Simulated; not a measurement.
# Pd3S8As2, PBE: a self-consistent calculation at fixed positions

Program: an electronic-structure code (development build), plane waves with its own PAW datasets. The cell is a known structure type with other elements put in, then strained and with its atoms displaced. It was generated, and needn't be a real material.

## Input

Lengths are in Å, energies in eV and positions fractional. Keys for the starting density, mixing and convergence are left out.

```yaml
crystal:
  lattice:
    - [6.968195, 0.014236, -0.035868]
    - [-3.471769, 6.006311, -0.004641]
    - [-0.037982, -0.027604, 7.264803]
  atoms:
    - { symbol: Pd, position: [0.475703, 0.95154, 0.991617] }
    - { symbol: Pd, position: [0.987457, 0.509865, 0.999932] }
    - { symbol: Pd, position: [0.453986, 0.497872, 0.02449] }
    - { symbol: S, position: [0.165769, 0.7978, 0.198554] }
    - { symbol: S, position: [0.137831, 0.336812, 0.161799] }
    - { symbol: S, position: [0.643277, 0.850157, 0.169441] }
    - { symbol: S, position: [0.79247, 0.170458, 0.833619] }
    - { symbol: S, position: [0.375883, 0.208025, 0.825286] }
    - { symbol: S, position: [0.814829, 0.659971, 0.865563] }
    - { symbol: As, position: [0.311764, 0.66772, 0.28537] }
    - { symbol: As, position: [0.664158, 0.312769, 0.685102] }
    - { symbol: S, position: [0.339296, 0.689406, 0.588684] }
    - { symbol: S, position: [0.717568, 0.355949, 0.416097] }
kpoints:
  mp_grid: { grid: [3, 3, 3], shift: [0.0, 0.0, 0.5] }
magnetization:
  spin_polarized: false
scf:
  occupations: { method: fermi_dirac }
  lower_state_search: "off"
hamiltonian:
  pseudopotentials: { kind: paw }
  xc: pbe
basis:
  ecutwfc: 420
```

## Result

- Free energy: -37842.2496 eV per cell, -2910.9423 eV per atom (its zero depends on the PAW datasets)
- Energy extrapolated to zero smearing: -37842.2440 eV per cell
- Valence electrons: 132
- k-points at the start of the run: 14
- Spin: not polarised

Electrons near each atom are the smooth valence density's integral over a sphere (radii in Å: Pd 1.40, S 1.32, As 1.40). The spheres may overlap, only waves up to 11 Å⁻¹ are summed, and the values aren't ionic charges.

| Atom | Electrons |
|---|---|
| Pd 1 | 17.71 |
| Pd 2 | 17.78 |
| Pd 3 | 17.65 |
| S 4 | 6.26 |
| S 5 | 5.70 |
| S 6 | 5.73 |
| S 7 | 5.80 |
| S 8 | 5.60 |
| S 9 | 5.43 |
| As 10 | 15.43 |
| As 11 | 15.20 |
| S 12 | 5.23 |
| S 13 | 5.45 |

Long-wave Fourier components of the smooth valence density, as its integral over the cell times exp(-iG·r), in electrons:

| h k l | d, Å | Re | Im |
|---|---|---|---|
| 0 0 1 | 7.264 | 47.0 | -3.08 |
| 1 0 0 | 6.040 | -28.3 | -4.38 |
| 1 -1 0 | 6.019 | -37.1 | 5.37 |
| 0 1 0 | 6.013 | -30.4 | 5.17 |
| 1 0 -1 | 4.674 | 17.7 | -2.39 |
| 0 1 -1 | 4.649 | -32.6 | 1.84 |
| 1 -1 -1 | 4.646 | -27.6 | 6.82 |
| 1 -1 1 | 4.623 | 18.0 | 5.72 |
| 1 0 1 | 4.615 | -30.7 | -8.41 |
| 0 1 1 | 4.615 | 16.4 | 11.1 |
| 0 0 2 | 3.632 | 14.7 | -4.99 |
| 2 -1 0 | 3.484 | 11.0 | -8.62 |
| 1 1 0 | 3.481 | 9.31 | 0.84 |
| 1 -2 0 | 3.469 | 10.0 | 6.09 |

This state isn't known to be the ground state.
